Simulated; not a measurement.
# Zn2W2O8, PBEsol with spin-orbit coupling: a self-consistent calculation at fixed positions

Program: an electronic-structure code (development build), plane waves with its own PAW datasets. The cell is strained, with displaced atoms. It was generated, and needn't be a real material.

## Input

Lengths are in Å, energies in eV and positions fractional. Keys for the starting density, mixing and convergence are left out.

```yaml
crystal:
  lattice:
    - [4.62605251, 0.00347861, -0.00122723]
    - [0.00424006, 5.63911468, 0.00752802]
    - [-0.05490135, 0.00644326, 4.85904829]
  atoms:
    - { symbol: Zn, position: [0.50238077, 0.6902533, 0.25078043] }
    - { symbol: Zn, position: [0.51875104, 0.31278283, 0.75387882] }
    - { symbol: W, position: [0.97625746, 0.19148614, 0.27067209] }
    - { symbol: W, position: [0.01068667, 0.83109978, 0.75365182] }
    - { symbol: O, position: [0.2355318, 0.32629703, 0.38379756] }
    - { symbol: O, position: [0.75957217, 0.35407283, 0.10399049] }
    - { symbol: O, position: [0.74004592, 0.62691273, 0.61954257] }
    - { symbol: O, position: [0.24271634, 0.63396902, 0.88264483] }
    - { symbol: O, position: [0.20831527, 0.90444194, 0.46756168] }
    - { symbol: O, position: [0.80347231, 0.90074565, 0.01500952] }
    - { symbol: O, position: [0.8101916, 0.09553253, 0.53024618] }
    - { symbol: O, position: [0.20089102, 0.1083311, 0.99556362] }
kpoints:
  mp_grid: { grid: [4, 3, 4], shift: [0.5, 0.5, 0.0] }
magnetization:
  noncollinear: true
  spin_orbit: true
scf:
  occupations: { method: fermi_dirac }
hamiltonian:
  pseudopotentials: { kind: paw_fr }
  xc: pbesol
basis:
  ecutwfc: 420
```

## Result

- Free energy: -31602.9510 eV per cell, -2633.5792 eV per atom (its zero depends on the PAW datasets)
- Energy extrapolated to zero smearing: -31602.9510 eV per cell
- Valence electrons: 100
- k-points at the start of the run: 24
- Spin: spinor wavefunctions, with every site's spin moment under 0.01 μB

Electrons near each atom are the smooth valence density's integral over a sphere (radii in Å: Zn 1.40, W 1.40, O 0.95). The spheres may overlap, only waves up to 11 Å⁻¹ are summed, and the values aren't ionic charges.

| Atom | Electrons |
|---|---|
| Zn 1 | 11.11 |
| Zn 2 | 11.24 |
| W 3 | 17.11 |
| W 4 | 15.38 |
| O 5 | 6.21 |
| O 6 | 6.12 |
| O 7 | 5.77 |
| O 8 | 5.92 |
| O 9 | 5.95 |
| O 10 | 6.04 |
| O 11 | 6.22 |
| O 12 | 5.90 |

Long-wave Fourier components of the smooth valence density, as its integral over the cell times exp(-iG·r), in electrons:

| h k l | d, Å | Re | Im |
|---|---|---|---|
| 0 1 0 | 5.639 | 6.07 | -2.07 |
| 0 0 1 | 4.859 | -0.36 | 0.09 |
| 1 0 0 | 4.626 | 7.75 | 1.88 |
| 0 1 1 | 3.686 | -8.61 | 0.33 |
| 0 1 -1 | 3.676 | 6.36 | 1.60 |
| 1 1 0 | 3.579 | 20.4 | -2.86 |
| 1 -1 0 | 3.574 | 16.8 | 0.32 |
| 1 0 -1 | 3.370 | 0.08 | 0.68 |
| 1 0 1 | 3.331 | -1.38 | -0.15 |
| 1 -1 -1 | 2.894 | -28.3 | -1.11 |
| 1 1 -1 | 2.892 | 27.7 | 0.40 |
| 1 1 1 | 2.872 | -27.3 | 5.09 |
| 1 -1 1 | 2.864 | 26.0 | -0.71 |
| 0 2 0 | 2.820 | -19.1 | 0.35 |

This state isn't known to be the ground state.
